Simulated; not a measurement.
# O10Ca2Sn4, r2SCAN: a self-consistent calculation at fixed positions

Program: an electronic-structure code (development build), plane waves with its own PAW datasets. The cell is a known structure type with other elements put in, at an estimated volume. It was generated, and needn't be a real material.

## Input

Lengths are in Å, energies in eV and positions fractional. Keys for the starting density, mixing and convergence are left out.

```yaml
crystal:
  lattice:
    - [3.38412, 4.675218, 0.0]
    - [3.555495, -4.675218, 0.0]
    - [4.079729, 0.177731, -6.720842]
  atoms:
    - { symbol: O, position: [0.824, 0.182, 0.749] }
    - { symbol: O, position: [0.176, 0.818, 0.251] }
    - { symbol: Ca, position: [0.1063, 0.9451, 0.7336] }
    - { symbol: Ca, position: [0.8937, 0.0549, 0.2664] }
    - { symbol: Sn, position: [0.5, 0.0, 0.0] }
    - { symbol: O, position: [0.194, 0.302, 0.385] }
    - { symbol: O, position: [0.806, 0.698, 0.615] }
    - { symbol: Sn, position: [0.0, 0.5, 0.5] }
    - { symbol: O, position: [0.316, 0.666, 0.566] }
    - { symbol: O, position: [0.684, 0.334, 0.434] }
    - { symbol: O, position: [0.323, 0.717, 0.921] }
    - { symbol: O, position: [0.677, 0.283, 0.079] }
    - { symbol: O, position: [0.707, 0.795, 0.094] }
    - { symbol: O, position: [0.293, 0.205, 0.906] }
    - { symbol: Sn, position: [0.4327, 0.5617, 0.7563] }
    - { symbol: Sn, position: [0.5673, 0.4383, 0.2437] }
kpoints:
  mp_grid: { grid: [4, 4, 3], shift: [0.0, 0.0, 0.0] }
magnetization:
  spin_polarized: false
scf:
  occupations: { method: tetrahedron }
  lower_state_search: "off"
hamiltonian:
  pseudopotentials: { kind: paw }
  xc: r2scan
basis:
  ecutwfc: 500
```

## Result

- Free energy: -33490.2835 eV per cell, -2093.1427 eV per atom (its zero depends on the PAW datasets)
- Valence electrons: 136
- k-points at the start of the run: 26
- Spin: not polarised

Electrons near each atom are the smooth valence density's integral over a sphere (radii in Å: O 0.95, Ca 1.40, Sn 1.40). The spheres may overlap, only waves up to 11 Å⁻¹ are summed, and the values aren't ionic charges.

| Atom | Electrons |
|---|---|
| O 1 | 5.85 |
| O 2 | 5.85 |
| Ca 3 | 8.33 |
| Ca 4 | 8.33 |
| Sn 5 | 12.94 |
| O 6 | 5.85 |
| O 7 | 5.85 |
| Sn 8 | 12.89 |
| O 9 | 5.82 |
| O 10 | 5.82 |
| O 11 | 5.83 |
| O 12 | 5.83 |
| O 13 | 5.85 |
| O 14 | 5.85 |
| Sn 15 | 13.66 |
| Sn 16 | 13.66 |

Long-wave Fourier components of the smooth valence density, as its integral over the cell times exp(-iG·r), in electrons:

| h k l | d, Å | Re | Im |
|---|---|---|---|
| 0 0 1 | 6.721 | -0.33 | 0.00 |
| 0 1 1 | 5.289 | 14.8 | 0.00 |
| 1 0 1 | 5.257 | -13.3 | 0.00 |
| 0 1 0 | 5.075 | -9.53 | 0.00 |
| 1 0 0 | 4.942 | -11.3 | 0.00 |
| 1 -1 0 | 4.674 | -2.92 | 0.00 |
| 1 -1 1 | 3.885 | -10.4 | 0.00 |
| 1 -1 -1 | 3.790 | 9.28 | 0.00 |
| 1 0 2 | 3.634 | 14.9 | 0.00 |
| 0 1 2 | 3.605 | 13.9 | 0.00 |
| 1 1 1 | 3.455 | 2.38 | 0.00 |
| 0 1 -1 | 3.407 | 33.9 | 0.00 |
| 0 0 2 | 3.360 | -4.96 | 0.00 |
| 1 0 -1 | 3.334 | -36.6 | 0.00 |

This state isn't known to be the ground state.
